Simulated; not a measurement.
# Os2Ti2, LDA +U with spin-orbit coupling: a self-consistent calculation at fixed positions

Program: an electronic-structure code (development build), plane waves with its own PAW datasets. The cell is strained, with displaced atoms. It was generated, and needn't be a real material.

## Input

Lengths are in Å, energies in eV and positions fractional. Keys for the starting density, mixing and convergence are left out.

```yaml
crystal:
  lattice:
    - [6.060296, -0.02457, 0.132124]
    - [-0.012285, 3.17659, -0.067492]
    - [0.066062, -0.067492, 3.13731]
  atoms:
    - { symbol: Os, position: [0.002882, 0.00992, 0.998355] }
    - { symbol: Os, position: [0.492552, 0.977397, 0.966591] }
    - { symbol: Ti, position: [0.232649, 0.508232, 0.461598] }
    - { symbol: Ti, position: [0.765412, 0.508708, 0.479885] }
kpoints:
  mp_grid: { grid: [3, 6, 6], shift: [0.0, 0.0, 0.5] }
magnetization:
  noncollinear: true
  spin_orbit: true
scf:
  occupations: { method: fermi_dirac, width: 0.0158 }
hamiltonian:
  pseudopotentials: { kind: paw_fr }
  xc: lda
  hubbard:
    projectors: all-electron-ortho-atomic
    sites: [{ species: Os, l: d, u: 2.35, j: 0.43 }]
basis:
  ecutwfc: 420
```

## Result

- Free energy: -27192.3784 eV per cell, -6798.0946 eV per atom (its zero depends on the PAW datasets)
- Energy extrapolated to zero smearing: -27192.3780 eV per cell
- Valence electrons: 56
- k-points at the start of the run: 54
- Spin: spinor wavefunctions, with every site's spin moment under 0.01 μB

Electrons near each atom are the smooth valence density's integral over a sphere (radii in Å: Os 1.40, Ti 1.40). The spheres may overlap, only waves up to 11 Å⁻¹ are summed, and the values aren't ionic charges.

| Atom | Electrons |
|---|---|
| Os 1 | 15.07 |
| Os 2 | 14.85 |
| Ti 3 | 11.34 |
| Ti 4 | 11.25 |

Eigenvalues of the Hubbard occupation matrices (spin and orbital together):

- Os 1 5d: 0.56 0.56 0.58 0.58 0.77 0.77 0.82 0.82 0.83 0.83
- Os 2 5d: 0.56 0.56 0.57 0.57 0.75 0.75 0.82 0.82 0.83 0.83

Long-wave Fourier components of the smooth valence density, as its integral over the cell times exp(-iG·r), in electrons:

| h k l | d, Å | Re | Im |
|---|---|---|---|
| 1 0 0 | 6.056 | 2.12 | -0.89 |
| 0 1 0 | 3.174 | 3.93 | 1.59 |
| 0 0 1 | 3.133 | 3.96 | -0.70 |
| 2 0 0 | 3.028 | 3.94 | 0.36 |
| 1 0 1 | 2.832 | -1.88 | -2.67 |
| 1 -1 0 | 2.819 | -1.35 | 1.13 |
| 1 1 0 | 2.804 | -1.29 | -2.21 |
| 1 0 -1 | 2.736 | -0.47 | 1.23 |
| 0 1 -1 | 2.279 | 23.5 | -3.51 |
| 2 0 1 | 2.225 | 22.2 | 3.70 |
| 2 -1 0 | 2.198 | 22.4 | 0.56 |
| 0 1 1 | 2.184 | 21.9 | 3.11 |
| 2 1 0 | 2.184 | 22.0 | 0.37 |
| 1 -1 1 | 2.158 | 1.67 | 0.05 |

This state isn't known to be the ground state.
